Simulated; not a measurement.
# Nd4Si4Ru4, PBE: a self-consistent calculation at fixed positions

Program: an electronic-structure code (development build), plane waves with its own PAW datasets. The cell is strained, with displaced atoms. It was generated, and needn't be a real material.

## Input

Lengths are in Å, energies in eV and positions fractional. Keys for the starting density, mixing and convergence are left out.

```yaml
crystal:
  lattice:
    - [4.072039, -0.005221, -6.617837]
    - [-0.000247, 4.071085, 0.003067]
    - [4.065521, 0.004727, 6.613818]
  atoms:
    - { symbol: Nd, position: [0.288128, 0.259657, 0.963655] }
    - { symbol: Nd, position: [0.796102, 0.239607, 0.48611] }
    - { symbol: Nd, position: [0.22326, 0.737221, 0.54754] }
    - { symbol: Nd, position: [0.716462, 0.759251, 0.042267] }
    - { symbol: Si, position: [0.029546, 0.253453, 0.204428] }
    - { symbol: Si, position: [0.523643, 0.229578, 0.690888] }
    - { symbol: Si, position: [0.458055, 0.747041, 0.28912] }
    - { symbol: Si, position: [0.957978, 0.746367, 0.797968] }
    - { symbol: Ru, position: [0.386407, 0.241891, 0.380575] }
    - { symbol: Ru, position: [0.87108, 0.231439, 0.879294] }
    - { symbol: Ru, position: [0.124596, 0.765579, 0.118069] }
    - { symbol: Ru, position: [0.624795, 0.770867, 0.623827] }
kpoints:
  mp_grid: { grid: [3, 5, 3], shift: [0.0, 0.0, 0.5] }
magnetization:
  spin_polarized: false
scf:
  occupations: { method: fermi_dirac }
  lower_state_search: "off"
hamiltonian:
  pseudopotentials: { kind: paw }
  xc: pbe
basis:
  ecutwfc: 420
```

## Result

- Free energy: -55382.7382 eV per cell, -4615.2282 eV per atom (its zero depends on the PAW datasets)
- Energy extrapolated to zero smearing: -55381.7099 eV per cell
- Valence electrons: 136
- k-points at the start of the run: 23
- Spin: not polarised

Electrons near each atom are the smooth valence density's integral over a sphere (radii in Å: Nd 1.40, Si 1.40, Ru 1.40). The spheres may overlap, only waves up to 11 Å⁻¹ are summed, and the values aren't ionic charges.

| Atom | Electrons |
|---|---|
| Nd 1 | 11.68 |
| Nd 2 | 11.72 |
| Nd 3 | 11.68 |
| Nd 4 | 11.67 |
| Si 5 | 4.07 |
| Si 6 | 4.45 |
| Si 7 | 4.22 |
| Si 8 | 4.35 |
| Ru 9 | 15.85 |
| Ru 10 | 15.82 |
| Ru 11 | 15.79 |
| Ru 12 | 15.86 |

Long-wave Fourier components of the smooth valence density, as its integral over the cell times exp(-iG·r), in electrons:

| h k l | d, Å | Re | Im |
|---|---|---|---|
| 1 0 0 | 6.935 | -0.90 | 0.65 |
| 0 0 1 | 6.928 | 0.03 | 2.38 |
| 1 0 -1 | 6.616 | 43.4 | -0.81 |
| 0 1 0 | 4.071 | 4.81 | -0.06 |
| 1 0 1 | 4.069 | 2.51 | 0.09 |
| 2 0 -1 | 3.879 | -1.23 | 1.29 |
| 1 0 -2 | 3.876 | -0.35 | 0.95 |
| 1 -1 0 | 3.512 | -0.64 | 2.78 |
| 0 1 1 | 3.511 | 0.84 | 1.50 |
| 1 1 0 | 3.509 | 0.63 | 3.01 |
| 0 1 -1 | 3.509 | -0.31 | 0.33 |
| 1 -1 -1 | 3.470 | 26.2 | 0.61 |
| 2 0 0 | 3.467 | -20.9 | 2.59 |
| 1 1 -1 | 3.465 | -17.1 | -0.61 |

This state isn't known to be the ground state.
